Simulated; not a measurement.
# BrHoO3, r2SCAN +U: a self-consistent calculation at fixed positions

Program: an electronic-structure code (development build), plane waves with its own PAW datasets. The cell is a known structure type with other elements put in, at an estimated volume. It was generated, and needn't be a real material.

## Input

Lengths are in Å, energies in eV and positions fractional. Keys for the starting density, mixing and convergence are left out.

```yaml
crystal:
  lattice:
    - [4.087731, 0.0, 0.0]
    - [0.0, 4.087731, 0.0]
    - [0.0, 0.0, 4.087731]
  atoms:
    - { symbol: Br, position: [0.5, 0.5, 0.5] }
    - { symbol: Ho, position: [0.0, 0.0, 0.0] }
    - { symbol: O, position: [0.5, 0.5, 0.0] }
    - { symbol: O, position: [0.0, 0.5, 0.5] }
    - { symbol: O, position: [0.5, 0.0, 0.5] }
kpoints:
  mp_grid: { grid: [5, 5, 5], shift: [0.0, 0.0, 0.0] }
magnetization:
  spin_polarized: false
scf:
  occupations: { method: fermi_dirac }
hamiltonian:
  pseudopotentials: { kind: paw }
  xc: r2scan
  hubbard:
    projectors: all-electron-ortho-atomic
    sites:
      - { species: Ho, l: f, u_eff: 6.28 }
      - { species: O, l: p, u_eff: 4.38 }
basis:
  ecutwfc: 500
```

## Result

- Free energy: -15815.5191 eV per cell, -3163.1038 eV per atom (its zero depends on the PAW datasets)
- Energy extrapolated to zero smearing: -15815.4191 eV per cell
- Valence electrons: 46
- k-points at the start of the run: 63 (the crystal's symmetry wasn't imposed)
- Spin: not polarised

Electrons near each atom are the smooth valence density's integral over a sphere (radii in Å: Br 1.40, Ho 1.40, O 0.95). The spheres may overlap, only waves up to 11 Å⁻¹ are summed, and the values aren't ionic charges.

| Atom | Electrons |
|---|---|
| Br 1 | 6.61 |
| Ho 2 | 18.51 |
| O 3 | 5.67 |
| O 4 | 5.67 |
| O 5 | 5.67 |

Eigenvalues of the Hubbard occupation matrices (for one spin):

- Ho 2 4f: 0.00 0.27 1.00 1.00 1.00 1.00 1.00
- O 3 2p: 0.66 0.91 0.91
- O 4 2p: 0.66 0.91 0.91
- O 5 2p: 0.66 0.91 0.91

Long-wave Fourier components of the smooth valence density, as its integral over the cell times exp(-iG·r), in electrons:

| h k l | d, Å | Re | Im |
|---|---|---|---|
| 0 0 1 | 4.088 | 6.62 | 0.00 |
| 0 1 0 | 4.088 | 6.63 | 0.00 |
| 1 0 0 | 4.088 | 6.63 | 0.00 |
| 0 1 1 | 2.890 | 11.2 | 0.00 |
| 0 1 -1 | 2.890 | 11.2 | 0.00 |
| 1 0 1 | 2.890 | 11.2 | 0.00 |
| 1 0 -1 | 2.890 | 11.2 | 0.00 |
| 1 1 0 | 2.890 | 11.1 | 0.00 |
| 1 -1 0 | 2.890 | 11.2 | 0.00 |
| 1 1 1 | 2.360 | 20.9 | 0.00 |
| 1 1 -1 | 2.360 | 20.9 | 0.00 |
| 1 -1 1 | 2.360 | 20.9 | 0.00 |
| 1 -1 -1 | 2.360 | 20.9 | 0.00 |
| 0 0 2 | 2.044 | 19.9 | 0.00 |

This state isn't known to be the ground state.
